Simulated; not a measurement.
# Pd3Tl3Y3, a composed functional: a self-consistent calculation at fixed positions

Program: an electronic-structure code (development build), plane waves with its own PAW datasets. The cell matches entry 1523613 of the Crystallography Open Database, at 1.036 times its volume per atom.

## Input

Lengths are in Å, energies in eV and positions fractional. Keys for the starting density, mixing and convergence are left out.

```yaml
crystal:
  lattice:
    - [3.920481, 6.790468, 0.0]
    - [-3.920481, 6.790468, 0.0]
    - [0.0, 0.0, 3.796005]
  atoms:
    - { symbol: Pd, position: [0.0, 0.0, 0.5] }
    - { symbol: Tl, position: [0.245, 0.755, 0.0] }
    - { symbol: Tl, position: [0.755, 0.0, 0.0] }
    - { symbol: Tl, position: [0.0, 0.245, 0.0] }
    - { symbol: Pd, position: [0.3333, 0.3334, 0.0] }
    - { symbol: Pd, position: [0.6667, 0.6666, 0.0] }
    - { symbol: "Y", position: [0.585, 0.415, 0.5] }
    - { symbol: "Y", position: [0.415, 0.0, 0.5] }
    - { symbol: "Y", position: [0.0, 0.585, 0.5] }
kpoints:
  mp_grid: { grid: [3, 3, 5], shift: [0.0, 0.0, 0.0] }
magnetization:
  spin_polarized: false
scf:
  occupations: { method: fermi_dirac }
  lower_state_search: "off"
hamiltonian:
  pseudopotentials: { kind: paw }
  xc: { exchange: { rpw86: 0.59, pbe: 0.41 }, correlation: pbe }
basis:
  ecutwfc: 420
```

## Result

- Free energy: -67096.0680 eV per cell, -7455.1187 eV per atom (its zero depends on the PAW datasets)
- Energy extrapolated to zero smearing: -67095.9506 eV per cell
- Valence electrons: 126
- k-points at the start of the run: 12
- Spin: not polarised

Electrons near each atom are the smooth valence density's integral over a sphere (radii in Å: Pd 1.40, Tl 1.40, Y 1.40). The spheres may overlap, only waves up to 11 Å⁻¹ are summed, and the values aren't ionic charges.

| Atom | Electrons |
|---|---|
| Pd 1 | 17.50 |
| Tl 2 | 11.46 |
| Tl 3 | 11.46 |
| Tl 4 | 11.46 |
| Pd 5 | 17.30 |
| Pd 6 | 17.30 |
| Y 7 | 8.82 |
| Y 8 | 8.82 |
| Y 9 | 8.82 |

Long-wave Fourier components of the smooth valence density, as its integral over the cell times exp(-iG·r), in electrons:

| h k l | d, Å | Re | Im |
|---|---|---|---|
| 0 1 0 | 6.790 | 5.36 | 0.00 |
| 1 0 0 | 6.790 | 5.38 | 0.00 |
| 1 1 0 | 6.790 | 5.38 | 0.00 |
| 1 2 0 | 3.921 | 24.9 | 4.21 |
| 1 -1 0 | 3.921 | 24.9 | 4.21 |
| 2 1 0 | 3.921 | 24.9 | -4.21 |
| 0 0 1 | 3.796 | 19.6 | 0.00 |
| 0 2 0 | 3.395 | 3.86 | 0.00 |
| 2 0 0 | 3.395 | 3.84 | 0.00 |
| 2 2 0 | 3.395 | 3.84 | 0.00 |
| 0 1 1 | 3.313 | -12.9 | 0.00 |
| 0 1 -1 | 3.313 | -12.9 | 0.00 |
| 1 0 1 | 3.313 | -12.9 | 0.00 |
| 1 0 -1 | 3.313 | -12.9 | 0.00 |

This state isn't known to be the ground state.
